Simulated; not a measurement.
# O6Sr4Cu2, r2SCAN +U: a self-consistent calculation at fixed positions

Program: an electronic-structure code (development build), plane waves with its own PAW datasets. The cell matches entry 1530992 of the Crystallography Open Database, at 1.050 times its volume per atom.

## Input

Lengths are in Å, energies in eV and positions fractional. Keys for the starting density, mixing and convergence are left out.

```yaml
crystal:
  lattice:
    - [0.0, 0.0, 3.56047167]
    - [-12.92419099, 3.97991865, 0.0]
    - [6.4620955, 1.98995932, -1.78023583]
  atoms:
    - { symbol: O, position: [0.0, 0.0, 0.0] }
    - { symbol: O, position: [0.5, 0.5, 0.0] }
    - { symbol: Sr, position: [0.42605, 0.07395, 0.8521] }
    - { symbol: Sr, position: [0.92605, 0.57395, 0.8521] }
    - { symbol: Sr, position: [0.07395, 0.42605, 0.1479] }
    - { symbol: Sr, position: [0.57395, 0.92605, 0.1479] }
    - { symbol: Cu, position: [0.25, 0.25, 0.5] }
    - { symbol: Cu, position: [0.75, 0.75, 0.5] }
    - { symbol: O, position: [0.32735, 0.17265, 0.6547] }
    - { symbol: O, position: [0.82735, 0.67265, 0.6547] }
    - { symbol: O, position: [0.17265, 0.32735, 0.3453] }
    - { symbol: O, position: [0.67265, 0.82735, 0.3453] }
kpoints:
  mp_grid: { grid: [6, 3, 5], shift: [0.0, 0.5, 0.0] }
magnetization:
  spin_polarized: true
scf:
  occupations: { method: fermi_dirac, width: 0.0106 }
hamiltonian:
  pseudopotentials: { kind: paw }
  xc: r2scan
  hubbard:
    projectors: all-electron-ortho-atomic
    sites:
      - { species: Cu, l: d, u_eff: 4.24 }
      - { species: O, l: p, u_eff: 6.66 }
basis:
  ecutwfc: 500
```

## Result

- Free energy: -30894.8218 eV per cell, -2574.5685 eV per atom (its zero depends on the PAW datasets)
- Energy extrapolated to zero smearing: -30894.8218 eV per cell
- Valence electrons: 114
- k-points at the start of the run: 46 (the crystal's symmetry wasn't imposed)
- Spin: collinear
- Total spin moment of the cell: about 0.0 μB

Electrons near each atom are the smooth valence density's integral over a sphere (radii in Å: O 0.95, Sr 1.40, Cu 1.40). The spheres may overlap, only waves up to 11 Å⁻¹ are summed, and the values aren't ionic charges. The spin moments are the program's own, from other spheres that don't overlap.

| Atom | Electrons | Spin moment, μB |
|---|---|---|
| O 1 | 5.78 | 0.00 |
| O 2 | 5.78 | 0.00 |
| Sr 3 | 8.06 | 0.00 |
| Sr 4 | 8.06 | 0.00 |
| Sr 5 | 8.06 | 0.00 |
| Sr 6 | 8.06 | 0.00 |
| Cu 7 | 18.77 | 0.71 |
| Cu 8 | 18.77 | -0.71 |
| O 9 | 5.74 | 0.07 |
| O 10 | 5.74 | -0.07 |
| O 11 | 5.74 | 0.07 |
| O 12 | 5.74 | -0.07 |

Long-wave Fourier components of the smooth valence density, as its integral over the cell times exp(-iG·r), in electrons:

| h k l | d, Å | Re | Im |
|---|---|---|---|
| 0 2 -1 | 6.462 | 29.1 | 0.00 |
| 0 0 1 | 3.804 | -18.5 | 0.00 |
| 0 2 0 | 3.804 | -18.5 | 0.00 |
| 1 -1 0 | 3.433 | 39.0 | 0.00 |
| 1 1 -1 | 3.433 | 39.0 | 0.00 |
| 0 4 -2 | 3.231 | 7.75 | 0.00 |
| 0 2 -2 | 2.923 | -18.3 | 0.00 |
| 0 4 -1 | 2.923 | -18.3 | 0.00 |
| 1 -3 1 | 2.744 | 35.0 | 0.00 |
| 1 3 -2 | 2.744 | 35.0 | 0.00 |
| 1 1 0 | 2.654 | -51.7 | 0.00 |
| 1 -1 -1 | 2.654 | -51.7 | 0.00 |
| 1 -1 1 | 2.455 | -8.33 | 0.00 |
| 1 3 -1 | 2.455 | -8.33 | 0.00 |

This state isn't known to be the ground state.
